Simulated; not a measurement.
# Ge6Ni6Tb2, a composed functional: a self-consistent calculation at fixed positions

Program: an electronic-structure code (development build), plane waves with its own PAW datasets. The cell is a known structure type with other elements put in, at an estimated volume. It was generated, and needn't be a real material.

## Input

Lengths are in Å, energies in eV and positions fractional. Keys for the starting density, mixing and convergence are left out.

```yaml
crystal:
  lattice:
    - [0.0, 4.098089, 0.0]
    - [4.098089, 0.0, 0.0]
    - [2.049045, 2.049045, -12.668004]
  atoms:
    - { symbol: Ge, position: [0.0, 0.0, 0.0] }
    - { symbol: Ni, position: [0.5553, 0.0553, 0.8894] }
    - { symbol: Ni, position: [0.0553, 0.5553, 0.8894] }
    - { symbol: Ni, position: [0.4447, 0.9447, 0.1106] }
    - { symbol: Ni, position: [0.9447, 0.4447, 0.1106] }
    - { symbol: Ge, position: [0.75, 0.25, 0.5] }
    - { symbol: Ge, position: [0.25, 0.75, 0.5] }
    - { symbol: Ge, position: [0.1063, 0.1063, 0.7874] }
    - { symbol: Ge, position: [0.8937, 0.8937, 0.2126] }
    - { symbol: Ni, position: [0.1999, 0.1999, 0.6002] }
    - { symbol: Ni, position: [0.8001, 0.8001, 0.3998] }
    - { symbol: Tb, position: [0.3465, 0.3465, 0.307] }
    - { symbol: Tb, position: [0.6535, 0.6535, 0.693] }
    - { symbol: Ge, position: [0.5, 0.5, 0.0] }
kpoints:
  mp_grid: { grid: [5, 5, 2], shift: [0.0, 0.0, 0.0] }
magnetization:
  spin_polarized: false
scf:
  occupations: { method: fermi_dirac }
  lower_state_search: "off"
hamiltonian:
  pseudopotentials: { kind: paw }
  xc: { exchange: rpw86, correlation: pbe }
basis:
  ecutwfc: 420
```

## Result

- Free energy: -81172.2144 eV per cell, -5798.0153 eV per atom (its zero depends on the PAW datasets)
- Energy extrapolated to zero smearing: -81171.4568 eV per cell
- Valence electrons: 230
- k-points at the start of the run: 18
- Spin: not polarised

Electrons near each atom are the smooth valence density's integral over a sphere (radii in Å: Ge 1.40, Ni 1.38, Tb 1.40). The spheres may overlap, only waves up to 11 Å⁻¹ are summed, and the values aren't ionic charges.

| Atom | Electrons |
|---|---|
| Ge 1 | 13.38 |
| Ni 2 | 17.87 |
| Ni 3 | 17.87 |
| Ni 4 | 17.87 |
| Ni 5 | 17.87 |
| Ge 6 | 13.18 |
| Ge 7 | 13.18 |
| Ge 8 | 13.27 |
| Ge 9 | 13.27 |
| Ni 10 | 17.96 |
| Ni 11 | 17.96 |
| Tb 12 | 16.95 |
| Tb 13 | 16.95 |
| Ge 14 | 13.22 |

Long-wave Fourier components of the smooth valence density, as its integral over the cell times exp(-iG·r), in electrons:

| h k l | d, Å | Re | Im |
|---|---|---|---|
| 0 0 1 | 12.668 | 19.2 | 0.00 |
| 0 0 2 | 6.334 | 25.3 | 0.00 |
| 0 0 3 | 4.223 | -10.3 | 0.00 |
| 0 1 0 | 4.045 | 11.0 | 0.00 |
| 0 1 1 | 4.045 | 11.0 | 0.00 |
| 1 0 0 | 4.045 | 11.0 | 0.00 |
| 1 0 1 | 4.045 | 11.0 | 0.00 |
| 0 1 2 | 3.687 | -7.30 | 0.00 |
| 1 0 2 | 3.687 | -7.30 | 0.00 |
| 0 1 -1 | 3.687 | -7.31 | 0.00 |
| 1 0 -1 | 3.687 | -7.31 | 0.00 |
| 0 1 3 | 3.186 | 5.78 | 0.00 |
| 1 0 3 | 3.186 | 5.78 | 0.00 |
| 0 1 -2 | 3.186 | 5.78 | 0.00 |

A later search on this cell and these settings reached a state 3.1 meV per atom lower, so the state above isn't the ground state.
